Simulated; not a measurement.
# Sr2Mg4H8, a composed functional: a self-consistent calculation at fixed positions

Program: an electronic-structure code (development build), plane waves with its own PAW datasets. The cell is a known structure type with other elements put in, then strained and with its atoms displaced. It was generated, and needn't be a real material.

## Input

Lengths are in Å, energies in eV and positions fractional. Keys for the starting density, mixing and convergence are left out.

```yaml
crystal:
  lattice:
    - [-0.019087, 5.766729, 0.072884]
    - [5.537602, -0.019087, -0.06103]
    - [2.820332, 2.800883, -5.785907]
  atoms:
    - { symbol: Sr, position: [0.004341, 0.999163, 0.009304] }
    - { symbol: Sr, position: [0.728948, 0.254642, 0.497051] }
    - { symbol: Mg, position: [0.221305, 0.206787, 0.536352] }
    - { symbol: Mg, position: [0.005412, 0.492741, 0.006673] }
    - { symbol: Mg, position: [0.50788, 0.015018, 0.968181] }
    - { symbol: Mg, position: [0.762376, 0.76985, 0.478565] }
    - { symbol: H, position: [0.86089, 0.681773, 0.618912] }
    - { symbol: H, position: [0.448054, 0.779399, 0.118707] }
    - { symbol: H, position: [0.523015, 0.681913, 0.602122] }
    - { symbol: H, position: [0.423983, 0.098664, 0.115988] }
    - { symbol: H, position: [0.89528, 0.541951, 0.895721] }
    - { symbol: H, position: [0.302445, 0.133513, 0.401142] }
    - { symbol: H, position: [0.225744, 0.542405, 0.881158] }
    - { symbol: H, position: [0.286815, 0.452698, 0.422156] }
kpoints:
  mp_grid: { grid: [4, 4, 3], shift: [0.0, 0.0, 0.5] }
magnetization:
  spin_polarized: false
scf:
  occupations: { method: fermi_dirac }
  lower_state_search: "off"
hamiltonian:
  pseudopotentials: { kind: paw }
  xc: { exchange: { slater: 0.9, b88: 0.1 }, correlation: lyp }
basis:
  ecutwfc: 420
```

## Result

- Free energy: -14494.9852 eV per cell, -1035.3561 eV per atom (its zero depends on the PAW datasets)
- Energy extrapolated to zero smearing: -14494.9265 eV per cell
- Valence electrons: 68
- k-points at the start of the run: 26
- Spin: not polarised

Electrons near each atom are the smooth valence density's integral over a sphere (radii in Å: Sr 1.40, Mg 1.40, H 0.66). The spheres may overlap, only waves up to 11 Å⁻¹ are summed, and the values aren't ionic charges.

| Atom | Electrons |
|---|---|
| Sr 1 | 8.26 |
| Sr 2 | 8.24 |
| Mg 3 | 10.26 |
| Mg 4 | 10.31 |
| Mg 5 | 10.14 |
| Mg 6 | 10.15 |
| H 7 | 0.74 |
| H 8 | 0.75 |
| H 9 | 0.74 |
| H 10 | 0.75 |
| H 11 | 0.84 |
| H 12 | 0.87 |
| H 13 | 0.80 |
| H 14 | 0.76 |

Long-wave Fourier components of the smooth valence density, as its integral over the cell times exp(-iG·r), in electrons:

| h k l | d, Å | Re | Im |
|---|---|---|---|
| 0 0 1 | 5.789 | -0.11 | 1.74 |
| 1 0 0 | 5.213 | 6.69 | 5.08 |
| 1 0 1 | 5.110 | 7.55 | -7.58 |
| 0 1 1 | 5.037 | 5.28 | 5.36 |
| 0 1 0 | 4.954 | 8.10 | -6.27 |
| 1 -1 0 | 4.006 | 0.11 | -1.24 |
| 1 1 1 | 3.981 | -0.51 | -0.29 |
| 1 -1 -1 | 3.346 | -21.4 | 1.82 |
| 1 1 0 | 3.283 | -21.0 | -0.63 |
| 1 1 2 | 3.277 | -21.6 | -1.86 |
| 1 0 -1 | 3.245 | 2.88 | -4.76 |
| 1 -1 1 | 3.245 | -21.0 | 0.56 |
| 0 1 2 | 3.199 | 3.55 | -4.52 |
| 1 0 2 | 3.171 | 2.34 | 2.23 |

This state isn't known to be the ground state.
